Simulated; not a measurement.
# Sc4Sn2Ni4, a composed functional: a self-consistent calculation at fixed positions

Program: an electronic-structure code (development build), plane waves with its own PAW datasets. The cell matches entry 1539766 of the Crystallography Open Database, at 1.035 times its volume per atom.

## Input

Lengths are in Å, energies in eV and positions fractional. Keys for the starting density, mixing and convergence are left out.

```yaml
crystal:
  lattice:
    - [7.175586, 0.0, 0.0]
    - [0.0, 7.175586, 0.0]
    - [0.0, 0.0, 3.419451]
  atoms:
    - { symbol: Sc, position: [0.1651, 0.6651, 0.5] }
    - { symbol: Sc, position: [0.3349, 0.1651, 0.5] }
    - { symbol: Sc, position: [0.8349, 0.3349, 0.5] }
    - { symbol: Sc, position: [0.6651, 0.8349, 0.5] }
    - { symbol: Sn, position: [0.0, 0.0, 0.0] }
    - { symbol: Sn, position: [0.5, 0.5, 0.0] }
    - { symbol: Ni, position: [0.3766, 0.8766, 0.0] }
    - { symbol: Ni, position: [0.1234, 0.3766, 0.0] }
    - { symbol: Ni, position: [0.6234, 0.1234, 0.0] }
    - { symbol: Ni, position: [0.8766, 0.6234, 0.0] }
kpoints:
  mp_grid: { grid: [2, 2, 3], shift: [0, 0, 0] }
magnetization:
  spin_polarized: false
scf:
  occupations: { method: cold, width: 0.0286 }
hamiltonian:
  pseudopotentials: { kind: paw }
  xc:
    exchange: pbe
    correlation: pbe
    exx: { coeff: 0.151, omega: 0.266 }
basis:
  ecutwfc: 420
```

## Result

The hybrid ran on the mesh above. Its free energy and density were then corrected to a 3×3×5 mesh, by adding the change that a PBE run showed between the two meshes.

- Free energy: -43957.1718 eV per cell, -4395.7172 eV per atom (its zero depends on the PAW datasets)
- Valence electrons: 144
- k-points at the start of the run: 6
- Spin: not polarised

Electrons near each atom are the smooth valence density's integral over a sphere (radii in Å: Sc 1.40, Sn 1.40, Ni 1.38). The spheres may overlap, only waves up to 11 Å⁻¹ are summed, and the values aren't ionic charges.

| Atom | Electrons |
|---|---|
| Sc 1 | 9.57 |
| Sc 2 | 9.57 |
| Sc 3 | 9.57 |
| Sc 4 | 9.57 |
| Sn 5 | 12.29 |
| Sn 6 | 12.29 |
| Ni 7 | 17.73 |
| Ni 8 | 17.73 |
| Ni 9 | 17.73 |
| Ni 10 | 17.73 |

Long-wave Fourier components of the smooth valence density, as its integral over the cell times exp(-iG·r), in electrons:

| h k l | d, Å | Re | Im |
|---|---|---|---|
| 1 1 0 | 5.074 | -19.7 | 0.00 |
| 1 -1 0 | 5.074 | -19.7 | 0.00 |
| 0 2 0 | 3.588 | 6.13 | 0.00 |
| 2 0 0 | 3.588 | 6.13 | 0.00 |
| 0 0 1 | 3.420 | 48.4 | 0.00 |
| 1 2 0 | 3.209 | 19.5 | 0.00 |
| 1 -2 0 | 3.209 | -19.5 | 0.00 |
| 2 1 0 | 3.209 | -19.5 | 0.00 |
| 2 -1 0 | 3.209 | 19.5 | 0.00 |
| 1 1 1 | 2.836 | -5.43 | 0.00 |
| 1 1 -1 | 2.836 | -5.43 | 0.00 |
| 1 -1 1 | 2.836 | -5.43 | 0.00 |
| 1 -1 -1 | 2.836 | -5.43 | 0.00 |
| 2 2 0 | 2.537 | 19.0 | 0.00 |

This state isn't known to be the ground state.
